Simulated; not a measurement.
# Rh3B2Ce, a composed functional: a self-consistent calculation at fixed positions

Program: an electronic-structure code (development build), plane waves with its own PAW datasets. The cell is strained, with displaced atoms. It was generated, and needn't be a real material.

## Input

Lengths are in Å, energies in eV and positions fractional. Keys for the starting density, mixing and convergence are left out.

```yaml
crystal:
  lattice:
    - [5.59945, 0.18201, 0.062675]
    - [-2.6421, 4.786948, -0.066792]
    - [0.035291, -0.023052, 3.073053]
  atoms:
    - { symbol: Rh, position: [0.005334, 0.501072, 0.488194], spin: 1.0 }
    - { symbol: Rh, position: [0.502606, 0.012967, 0.529354], spin: 1.0 }
    - { symbol: Rh, position: [0.488813, 0.488149, 0.476165], spin: 1.0 }
    - { symbol: B, position: [0.33655, 0.668605, 0.006854] }
    - { symbol: B, position: [0.658712, 0.32474, 7.2e-05] }
    - { symbol: Ce, position: [0.005461, 0.021334, 0.014515], spin: 1.0 }
kpoints:
  mp_grid: { grid: [4, 4, 6], shift: [0, 0, 0] }
magnetization:
  spin_polarized: true
scf:
  occupations: { method: fermi_dirac, width: 0.0589 }
hamiltonian:
  pseudopotentials: { kind: paw }
  xc:
    exchange: pbe
    correlation: pbe
    exx: { coeff: 0.103, omega: 0.185 }
basis:
  ecutwfc: 420
```

## Result

- Free energy: -26103.7336 eV per cell, -4350.6223 eV per atom (its zero depends on the PAW datasets)
- Energy extrapolated to zero smearing: -26103.7169 eV per cell
- Valence electrons: 69
- k-points at the start of the run: 52
- Spin: collinear
- Total spin moment of the cell: about 1.3 μB

Electrons near each atom are the smooth valence density's integral over a sphere (radii in Å: Rh 1.40, B 1.15, Ce 1.40). The spheres may overlap, only waves up to 11 Å⁻¹ are summed, and the values aren't ionic charges. The spin moments are the program's own, from other spheres that don't overlap.

| Atom | Electrons | Spin moment, μB |
|---|---|---|
| Rh 1 | 16.46 | 0.10 |
| Rh 2 | 16.58 | 0.01 |
| Rh 3 | 16.62 | 0.03 |
| B 4 | 2.88 | 0.00 |
| B 5 | 2.98 | 0.00 |
| Ce 6 | 9.41 | 0.90 |

Long-wave Fourier components of the smooth valence density, as its integral over the cell times exp(-iG·r), in electrons:

| h k l | d, Å | Re | Im |
|---|---|---|---|
| 1 0 0 | 4.990 | -8.38 | -1.57 |
| 0 1 0 | 4.870 | -8.20 | -3.26 |
| 1 -1 0 | 4.717 | -8.21 | 0.21 |
| 0 0 1 | 3.072 | -24.9 | -0.94 |
| 1 1 0 | 2.890 | -3.85 | 2.31 |
| 2 -1 0 | 2.795 | -3.80 | 0.72 |
| 1 -2 0 | 2.731 | -3.87 | -0.05 |
| 1 0 1 | 2.631 | 11.3 | -0.63 |
| 0 1 -1 | 2.617 | 11.8 | -2.67 |
| 1 -1 1 | 2.607 | 11.8 | -2.01 |
| 1 0 -1 | 2.601 | 11.5 | 2.00 |
| 0 1 1 | 2.580 | 11.6 | 4.44 |
| 1 -1 -1 | 2.543 | 11.0 | 3.33 |
| 2 0 0 | 2.495 | 29.0 | 0.07 |

This state isn't known to be the ground state. An open f shell has many self-consistent states, and a run often ends in a higher one.
